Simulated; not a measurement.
# Ni4I8, PBE: a self-consistent calculation at fixed positions

Program: an electronic-structure code (development build), plane waves with its own PAW datasets. The cell is a crystal's, with a point defect. It was generated, and needn't be a real material.

## Input

Lengths are in Å, energies in eV and positions fractional. Keys for the starting density, mixing and convergence are left out.

```yaml
crystal:
  lattice:
    - [6.029789, 3.468486, 0.000125]
    - [-4.027923, 6.950937, -0.006579]
    - [2.012798, 1.151437, 6.742513]
  atoms:
    - { symbol: Ni, position: [0.997344, 0.97457, 0.007743] }
    - { symbol: I, position: [0.978921, 0.508869, 0.001694] }
    - { symbol: Ni, position: [0.482495, 0.259176, 0.032597] }
    - { symbol: Ni, position: [0.524288, 0.73605, 0.973947] }
    - { symbol: I, position: [0.260622, 0.274639, 0.719102] }
    - { symbol: I, position: [0.245067, 0.731788, 0.758655] }
    - { symbol: I, position: [0.769386, 0.986989, 0.759227] }
    - { symbol: I, position: [0.700323, 0.504371, 0.744647] }
    - { symbol: I, position: [0.227589, 0.018761, 0.275583] }
    - { symbol: I, position: [0.25311, 0.469427, 0.282938] }
    - { symbol: Ni, position: [0.7368, 0.226963, 0.278586] }
    - { symbol: I, position: [0.764792, 0.771646, 0.253205] }
kpoints:
  mp_grid: { grid: [3, 3, 3], shift: [0.0, 0.0, 0.5] }
magnetization:
  spin_polarized: false
scf:
  occupations: { method: fermi_dirac }
  lower_state_search: "off"
hamiltonian:
  pseudopotentials: { kind: paw }
  xc: pbe
basis:
  ecutwfc: 420
```

## Result

- Free energy: -83455.4557 eV per cell, -6954.6213 eV per atom (its zero depends on the PAW datasets)
- Energy extrapolated to zero smearing: -83455.0983 eV per cell
- Valence electrons: 208
- k-points at the start of the run: 14
- Spin: not polarised

Electrons near each atom are the smooth valence density's integral over a sphere (radii in Å: Ni 1.38, I 1.40). The spheres may overlap, only waves up to 11 Å⁻¹ are summed, and the values aren't ionic charges.

| Atom | Electrons |
|---|---|
| Ni 1 | 17.20 |
| I 2 | 15.04 |
| Ni 3 | 17.09 |
| Ni 4 | 17.18 |
| I 5 | 15.01 |
| I 6 | 15.07 |
| I 7 | 15.01 |
| I 8 | 15.07 |
| I 9 | 14.98 |
| I 10 | 15.03 |
| Ni 11 | 16.84 |
| I 12 | 15.06 |

Long-wave Fourier components of the smooth valence density, as its integral over the cell times exp(-iG·r), in electrons:

| h k l | d, Å | Re | Im |
|---|---|---|---|
| 0 1 0 | 8.034 | -0.47 | -1.04 |
| 0 0 1 | 6.742 | 54.4 | -3.00 |
| 1 0 0 | 6.578 | -3.27 | 3.92 |
| 1 0 1 | 5.731 | 0.88 | 2.16 |
| 0 1 -1 | 5.169 | 15.4 | 19.0 |
| 0 1 1 | 5.160 | -12.2 | 1.37 |
| 1 -1 0 | 5.096 | 20.7 | -0.45 |
| 1 1 0 | 5.083 | 5.12 | 13.9 |
| 1 -1 1 | 4.674 | 0.00 | -2.16 |
| 1 1 1 | 4.658 | 8.44 | 4.99 |
| 1 0 -1 | 4.090 | -4.43 | 10.8 |
| 0 2 0 | 4.017 | -5.51 | 5.62 |
| 1 -1 -1 | 3.646 | 13.8 | -7.17 |
| 1 1 -1 | 3.644 | -4.47 | -1.30 |

This state isn't known to be the ground state.
